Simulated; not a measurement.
# Ni2Ti2O6, r2SCAN: a self-consistent calculation at fixed positions

Program: an electronic-structure code (development build), plane waves with its own PAW datasets. The cell matches entry 1010026 of the Crystallography Open Database, at 1.046 times its volume per atom.

## Input

Lengths are in Å, energies in eV and positions fractional. Keys for the starting density, mixing and convergence are left out.

```yaml
crystal:
  lattice:
    - [5.53136491, 0.0, 0.0]
    - [3.16236759, 4.53821595, 0.0]
    - [3.16236759, 1.65079272, 4.22732279]
  atoms:
    - { symbol: Ni, position: [0.353, 0.353, 0.353] }
    - { symbol: Ni, position: [0.647, 0.647, 0.647] }
    - { symbol: Ti, position: [0.142, 0.142, 0.142] }
    - { symbol: Ti, position: [0.858, 0.858, 0.858] }
    - { symbol: O, position: [0.555, 0.945, 0.25] }
    - { symbol: O, position: [0.25, 0.555, 0.945] }
    - { symbol: O, position: [0.945, 0.25, 0.555] }
    - { symbol: O, position: [0.445, 0.055, 0.75] }
    - { symbol: O, position: [0.75, 0.445, 0.055] }
    - { symbol: O, position: [0.055, 0.75, 0.445] }
kpoints:
  mp_grid: { grid: [4, 4, 4], shift: [0.5, 0.5, 0.5] }
magnetization:
  spin_polarized: false
scf:
  occupations: { method: fermi_dirac, width: 0.0369 }
  lower_state_search: "off"
hamiltonian:
  pseudopotentials: { kind: paw }
  xc: r2scan
basis:
  ecutwfc: 500
```

## Result

- Free energy: -20116.4767 eV per cell, -2011.6477 eV per atom (its zero depends on the PAW datasets)
- Energy extrapolated to zero smearing: -20116.4556 eV per cell
- Valence electrons: 96
- k-points at the start of the run: 12
- Spin: not polarised

Electrons near each atom are the smooth valence density's integral over a sphere (radii in Å: Ni 1.38, Ti 1.40, O 0.95). The spheres may overlap, only waves up to 11 Å⁻¹ are summed, and the values aren't ionic charges.

| Atom | Electrons |
|---|---|
| Ni 1 | 17.74 |
| Ni 2 | 17.74 |
| Ti 3 | 11.36 |
| Ti 4 | 11.36 |
| O 5 | 5.70 |
| O 6 | 5.70 |
| O 7 | 5.70 |
| O 8 | 5.70 |
| O 9 | 5.70 |
| O 10 | 5.70 |

Long-wave Fourier components of the smooth valence density, as its integral over the cell times exp(-iG·r), in electrons:

| h k l | d, Å | Re | Im |
|---|---|---|---|
| 1 1 1 | 4.676 | 12.6 | 0.00 |
| 0 1 0 | 4.227 | -7.34 | 0.00 |
| 1 0 0 | 4.227 | -7.34 | 0.00 |
| 0 0 1 | 4.227 | -7.34 | 0.00 |
| 1 0 1 | 3.748 | -14.7 | 0.00 |
| 1 1 0 | 3.748 | -14.7 | 0.00 |
| 0 1 1 | 3.748 | -14.7 | 0.00 |
| 1 2 1 | 2.750 | -31.4 | 0.00 |
| 2 1 1 | 2.750 | -31.4 | 0.00 |
| 1 1 2 | 2.750 | -31.4 | 0.00 |
| 1 -1 0 | 2.560 | 25.8 | 0.00 |
| 0 1 -1 | 2.560 | 25.8 | 0.00 |
| 1 0 -1 | 2.560 | 25.8 | 0.00 |
| 2 2 1 | 2.371 | -0.69 | 0.00 |

This state isn't known to be the ground state.
